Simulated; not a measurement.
# Se2Lu, BLYP: a self-consistent calculation at fixed positions

Program: an electronic-structure code (development build), plane waves with its own PAW datasets. The cell is a known structure type with other elements put in, at an estimated volume. It was generated, and needn't be a real material.

## Input

Lengths are in Å, energies in eV and positions fractional. Keys for the starting density, mixing and convergence are left out.

```yaml
crystal:
  lattice:
    - [3.51636, 0.0, 0.0]
    - [-1.75818, 3.045258, 0.0]
    - [0.0, -2.030168, 6.551182]
  atoms:
    - { symbol: Se, position: [0.25, 0.5, 0.75] }
    - { symbol: Se, position: [0.75, 0.5, 0.25] }
    - { symbol: Lu, position: [0.0, 0.0, 0.0] }
kpoints:
  mp_grid: { grid: [6, 6, 3], shift: [0.0, 0.5, 0.5] }
magnetization:
  spin_polarized: false
scf:
  occupations: { method: gaussian, width: 0.0156 }
  lower_state_search: "off"
hamiltonian:
  pseudopotentials: { kind: paw }
  xc: blyp
basis:
  ecutwfc: 420
```

## Result

- Free energy: -25718.8971 eV per cell, -8572.9657 eV per atom (its zero depends on the PAW datasets)
- Energy extrapolated to zero smearing: -25718.8970 eV per cell
- Valence electrons: 57
- k-points at the start of the run: 33
- Spin: not polarised

Electrons near each atom are the smooth valence density's integral over a sphere (radii in Å: Se 1.40, Lu 1.40). The spheres may overlap, only waves up to 11 Å⁻¹ are summed, and the values aren't ionic charges.

| Atom | Electrons |
|---|---|
| Se 1 | 15.16 |
| Se 2 | 15.16 |
| Lu 3 | 23.35 |

Long-wave Fourier components of the smooth valence density, as its integral over the cell times exp(-iG·r), in electrons:

| h k l | d, Å | Re | Im |
|---|---|---|---|
| 0 0 1 | 6.551 | 22.6 | 0.00 |
| 0 0 2 | 3.276 | -4.93 | 0.00 |
| 1 0 0 | 3.009 | 17.2 | 0.00 |
| 1 -1 0 | 3.009 | 17.2 | 0.00 |
| 0 1 -1 | 3.009 | 17.2 | 0.00 |
| 1 0 -1 | 2.909 | -4.52 | 0.00 |
| 1 -1 1 | 2.909 | -4.52 | 0.00 |
| 0 1 0 | 2.909 | -4.50 | 0.00 |
| 0 1 -2 | 2.588 | 35.3 | 0.00 |
| 1 0 1 | 2.588 | 35.4 | 0.00 |
| 1 -1 -1 | 2.588 | 35.4 | 0.00 |
| 1 0 -2 | 2.407 | 14.7 | 0.00 |
| 1 -1 2 | 2.407 | 14.7 | 0.00 |
| 0 1 1 | 2.407 | 14.7 | 0.00 |

This state isn't known to be the ground state.
